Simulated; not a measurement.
# I2O4Sr2Bi2, PBEsol: a self-consistent calculation at fixed positions

Program: an electronic-structure code (development build), plane waves with its own PAW datasets. The cell is strained, with displaced atoms. It was generated, and needn't be a real material.

## Input

Lengths are in Å, energies in eV and positions fractional. Keys for the starting density, mixing and convergence are left out.

```yaml
crystal:
  lattice:
    - [5.705379, -0.030127, 0.002298]
    - [2.887408, -6.792897, 0.070776]
    - [-0.002244, 0.05902, -5.66755]
  atoms:
    - { symbol: I, position: [0.724648, 0.501542, 0.745784] }
    - { symbol: I, position: [0.244273, 0.481226, 0.264542] }
    - { symbol: O, position: [0.216808, 0.018528, 0.008137] }
    - { symbol: O, position: [0.726145, 0.015397, 0.513978] }
    - { symbol: O, position: [0.757641, 0.990721, 0.984034] }
    - { symbol: O, position: [0.23768, 0.003462, 0.512075] }
    - { symbol: Sr, position: [0.403459, 0.200629, 0.753433] }
    - { symbol: Sr, position: [0.591337, 0.822414, 0.248765] }
    - { symbol: Bi, position: [0.068635, 0.848332, 0.736826] }
    - { symbol: Bi, position: [0.920614, 0.146287, 0.252443] }
kpoints:
  mp_grid: { grid: [4, 3, 3], shift: [0.5, 0.5, 0.5] }
magnetization:
  spin_polarized: false
scf:
  occupations: { method: fermi_dirac, width: 0.0145 }
  lower_state_search: "off"
hamiltonian:
  pseudopotentials: { kind: paw }
  xc: pbesol
basis:
  ecutwfc: 420
```

## Result

- Free energy: -48584.4641 eV per cell, -4858.4464 eV per atom (its zero depends on the PAW datasets)
- Energy extrapolated to zero smearing: -48584.4641 eV per cell
- Valence electrons: 108
- k-points at the start of the run: 18
- Spin: not polarised

Electrons near each atom are the smooth valence density's integral over a sphere (radii in Å: I 1.40, O 0.95, Sr 1.40, Bi 1.40). The spheres may overlap, only waves up to 11 Å⁻¹ are summed, and the values aren't ionic charges.

| Atom | Electrons |
|---|---|
| I 1 | 15.14 |
| I 2 | 15.14 |
| O 3 | 5.67 |
| O 4 | 5.67 |
| O 5 | 5.67 |
| O 6 | 5.66 |
| Sr 7 | 8.20 |
| Sr 8 | 8.15 |
| Bi 9 | 12.79 |
| Bi 10 | 12.82 |

Long-wave Fourier components of the smooth valence density, as its integral over the cell times exp(-iG·r), in electrons:

| h k l | d, Å | Re | Im |
|---|---|---|---|
| 0 1 0 | 6.777 | 14.1 | -2.88 |
| 0 0 1 | 5.667 | -2.65 | 1.25 |
| 1 1 0 | 5.278 | 8.95 | 1.75 |
| 1 0 0 | 5.239 | 7.78 | 0.42 |
| 0 1 -1 | 4.392 | 7.52 | 0.00 |
| 0 1 1 | 4.303 | -5.50 | -0.39 |
| 1 1 -1 | 3.879 | -8.14 | -4.61 |
| 1 0 1 | 3.861 | -8.88 | -0.94 |
| 1 1 1 | 3.846 | 7.16 | 2.47 |
| 1 0 -1 | 3.833 | 10.2 | 3.20 |
| 1 2 0 | 3.560 | 6.56 | 0.17 |
| 1 -1 0 | 3.524 | 9.36 | 0.51 |
| 0 2 0 | 3.388 | 28.2 | 1.63 |
| 1 2 -1 | 3.037 | 44.5 | 4.20 |

This state isn't known to be the ground state.
